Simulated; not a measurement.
# AgCd2Au, r2SCAN0: a self-consistent calculation at fixed positions

Program: an electronic-structure code (development build), plane waves with its own PAW datasets. The cell is strained, with displaced atoms. It was generated, and needn't be a real material.

## Input

Lengths are in Å, energies in eV and positions fractional. Keys for the starting density, mixing and convergence are left out.

```yaml
crystal:
  lattice:
    - [0.014453, 3.356596, 3.317982]
    - [3.265183, 0.068795, 3.26364]
    - [3.355512, 3.392583, -0.021534]
  atoms:
    - { symbol: Ag, position: [0.99308, 0.000683, 0.007889] }
    - { symbol: Cd, position: [0.247948, 0.246366, 0.24505] }
    - { symbol: Cd, position: [0.754723, 0.755761, 0.739421] }
    - { symbol: Au, position: [0.502802, 0.495096, 0.505898] }
kpoints:
  mp_grid: { grid: [3, 3, 3], shift: [0, 0, 0] }
magnetization:
  spin_polarized: false
scf:
  occupations: { method: methfessel_paxton, width: 0.0186 }
hamiltonian:
  pseudopotentials: { kind: paw }
  xc: r2scan0
basis:
  ecutwfc: 500
```

## Result

The hybrid ran on the mesh above. Its free energy and density were then corrected to a 5×5×5 mesh, by adding the change that an r2SCAN run showed between the two meshes.

- Free energy: -37300.3711 eV per cell, -9325.0928 eV per atom (its zero depends on the PAW datasets)
- Valence electrons: 78
- k-points at the start of the run: 14
- Spin: not polarised

Electrons near each atom are the smooth valence density's integral over a sphere (radii in Å: Ag 1.40, Cd 1.40, Au 1.40). The spheres may overlap, only waves up to 11 Å⁻¹ are summed, and the values aren't ionic charges.

| Atom | Electrons |
|---|---|
| Ag 1 | 18.13 |
| Cd 2 | 18.81 |
| Cd 3 | 18.81 |
| Au 4 | 17.94 |

Long-wave Fourier components of the smooth valence density, as its integral over the cell times exp(-iG·r), in electrons:

| h k l | d, Å | Re | Im |
|---|---|---|---|
| 0 0 1 | 3.884 | 0.04 | -0.23 |
| 1 1 1 | 3.850 | -0.42 | 0.15 |
| 1 0 0 | 3.829 | 1.26 | 0.88 |
| 0 1 0 | 3.745 | 1.53 | -0.50 |
| 1 0 1 | 3.339 | -2.37 | -1.95 |
| 0 1 1 | 3.301 | -2.36 | -2.02 |
| 1 1 0 | 3.301 | -2.34 | 1.13 |
| 1 1 2 | 2.386 | 41.8 | 0.67 |
| 1 0 -1 | 2.362 | 41.3 | -0.14 |
| 2 1 1 | 2.360 | 41.3 | 0.52 |
| 0 1 -1 | 2.335 | 40.8 | -0.15 |
| 1 -1 0 | 2.311 | 40.5 | 0.02 |
| 1 2 1 | 2.308 | 40.3 | 0.50 |
| 2 1 2 | 2.028 | 2.06 | 0.48 |

This state isn't known to be the ground state.
